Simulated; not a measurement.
# Ce2Au4In2, PBE: a self-consistent calculation at fixed positions

Program: an electronic-structure code (development build), plane waves with its own PAW datasets. The cell is strained, with displaced atoms. It was generated, and needn't be a real material.

## Input

Lengths are in Å, energies in eV and positions fractional. Keys for the starting density, mixing and convergence are left out.

```yaml
crystal:
  lattice:
    - [-3.507964, 0.021184, 3.490035]
    - [3.467121, -0.006957, 3.449192]
    - [-0.028141, 6.896393, 0.014226]
  atoms:
    - { symbol: Ce, position: [0.97723, 0.993407, 0.996636] }
    - { symbol: Ce, position: [0.506416, 0.487334, 0.49869] }
    - { symbol: Au, position: [0.005709, 0.494927, 0.250107] }
    - { symbol: Au, position: [0.485154, 0.01088, 0.738587] }
    - { symbol: Au, position: [0.006721, 0.511044, 0.748254] }
    - { symbol: Au, position: [0.473949, 0.998936, 0.244013] }
    - { symbol: In, position: [0.996629, 0.016528, 0.503711] }
    - { symbol: In, position: [0.487027, 0.514366, 0.998298] }
kpoints:
  mp_grid: { grid: [4, 4, 3], shift: [0.0, 0.0, 0.0] }
magnetization:
  spin_polarized: false
scf:
  occupations: { method: fermi_dirac }
  lower_state_search: "off"
hamiltonian:
  pseudopotentials: { kind: paw }
  xc: pbe
basis:
  ecutwfc: 420
```

## Result

- Free energy: -76948.9686 eV per cell, -9618.6211 eV per atom (its zero depends on the PAW datasets)
- Energy extrapolated to zero smearing: -76948.7770 eV per cell
- Valence electrons: 126
- k-points at the start of the run: 26
- Spin: not polarised

Electrons near each atom are the smooth valence density's integral over a sphere (radii in Å: Ce 1.40, Au 1.40, In 1.40). The spheres may overlap, only waves up to 11 Å⁻¹ are summed, and the values aren't ionic charges.

| Atom | Electrons |
|---|---|
| Ce 1 | 9.42 |
| Ce 2 | 9.44 |
| Au 3 | 17.94 |
| Au 4 | 17.96 |
| Au 5 | 17.95 |
| Au 6 | 17.94 |
| In 7 | 11.52 |
| In 8 | 11.51 |

Long-wave Fourier components of the smooth valence density, as its integral over the cell times exp(-iG·r), in electrons:

| h k l | d, Å | Re | Im |
|---|---|---|---|
| 0 0 1 | 6.896 | -0.79 | 0.48 |
| 1 0 0 | 4.948 | 0.21 | -4.37 |
| 0 1 0 | 4.891 | 0.01 | -0.83 |
| 1 0 1 | 4.037 | -5.73 | -0.04 |
| 1 0 -1 | 4.004 | -3.91 | -0.46 |
| 0 1 -1 | 3.994 | -5.02 | 2.42 |
| 0 1 1 | 3.984 | -5.78 | 2.97 |
| 1 -1 0 | 3.487 | -24.2 | -1.26 |
| 1 1 0 | 3.469 | -24.1 | -0.52 |
| 0 0 2 | 3.448 | -24.1 | -3.01 |
| 1 -1 1 | 3.122 | 1.66 | 1.84 |
| 1 1 1 | 3.104 | -2.56 | 1.44 |
| 1 -1 -1 | 3.102 | -0.65 | 1.15 |
| 1 1 -1 | 3.094 | 3.55 | 0.92 |

This state isn't known to be the ground state.
